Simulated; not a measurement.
# MnCl2, r2SCAN: a self-consistent calculation at fixed positions

Program: an electronic-structure code (development build), plane waves with its own PAW datasets. The cell is strained, with displaced atoms. It was generated, and needn't be a real material.

## Input

Lengths are in Å, energies in eV and positions fractional. Keys for the starting density, mixing and convergence are left out.

```yaml
crystal:
  lattice:
    - [3.683544, -0.01374, -0.014094]
    - [-1.853671, 3.242526, -0.027662]
    - [-0.014334, -2.220418, 5.948235]
  atoms:
    - { symbol: Mn, position: [0.053338, 0.026352, 0.023294] }
    - { symbol: Cl, position: [0.259568, 0.441739, 0.777356] }
    - { symbol: Cl, position: [0.751775, 0.463994, 0.243453] }
kpoints:
  mp_grid: { grid: [6, 6, 3], shift: [0.5, 0.0, 0.0] }
magnetization:
  spin_polarized: false
scf:
  occupations: { method: gaussian, width: 0.1154 }
  lower_state_search: "off"
hamiltonian:
  pseudopotentials: { kind: paw }
  xc: r2scan
basis:
  ecutwfc: 500
```

## Result

- Free energy: -6072.0238 eV per cell, -2024.0079 eV per atom (its zero depends on the PAW datasets)
- Energy extrapolated to zero smearing: -6071.9830 eV per cell
- Valence electrons: 29
- k-points at the start of the run: 54
- Spin: not polarised

Electrons near each atom are the smooth valence density's integral over a sphere (radii in Å: Mn 1.40, Cl 1.28). The spheres may overlap, only waves up to 11 Å⁻¹ are summed, and the values aren't ionic charges.

| Atom | Electrons |
|---|---|
| Mn 1 | 14.05 |
| Cl 2 | 6.19 |
| Cl 3 | 6.22 |

Long-wave Fourier components of the smooth valence density, as the integral over the cell of the density times exp(-iG·r), in electrons:

| h k l | d, Å | Re | Im |
|---|---|---|---|
| 0 0 1 | 5.924 | 14.4 | -2.00 |
| 0 1 -1 | 3.195 | 9.43 | -0.70 |
| 1 -1 0 | 3.158 | 11.1 | -2.01 |
| 1 0 0 | 3.131 | 9.78 | -3.49 |
| 1 -1 1 | 3.024 | 3.53 | -0.55 |
| 1 0 -1 | 3.020 | 3.19 | -2.20 |
| 0 1 0 | 3.019 | 3.52 | -3.84 |
| 0 0 2 | 2.962 | 3.27 | -2.12 |
| 0 1 -2 | 2.642 | 14.4 | 3.43 |
| 1 -1 -1 | 2.598 | 14.7 | -1.63 |
| 1 0 1 | 2.571 | 13.5 | -4.89 |
| 1 0 -2 | 2.395 | 7.97 | -0.49 |
| 1 -1 2 | 2.388 | 6.64 | -3.30 |
| 0 1 1 | 2.367 | 8.14 | -2.82 |

This state isn't known to be the ground state. Spin polarisation was switched off, and a magnetic state may lie much lower.
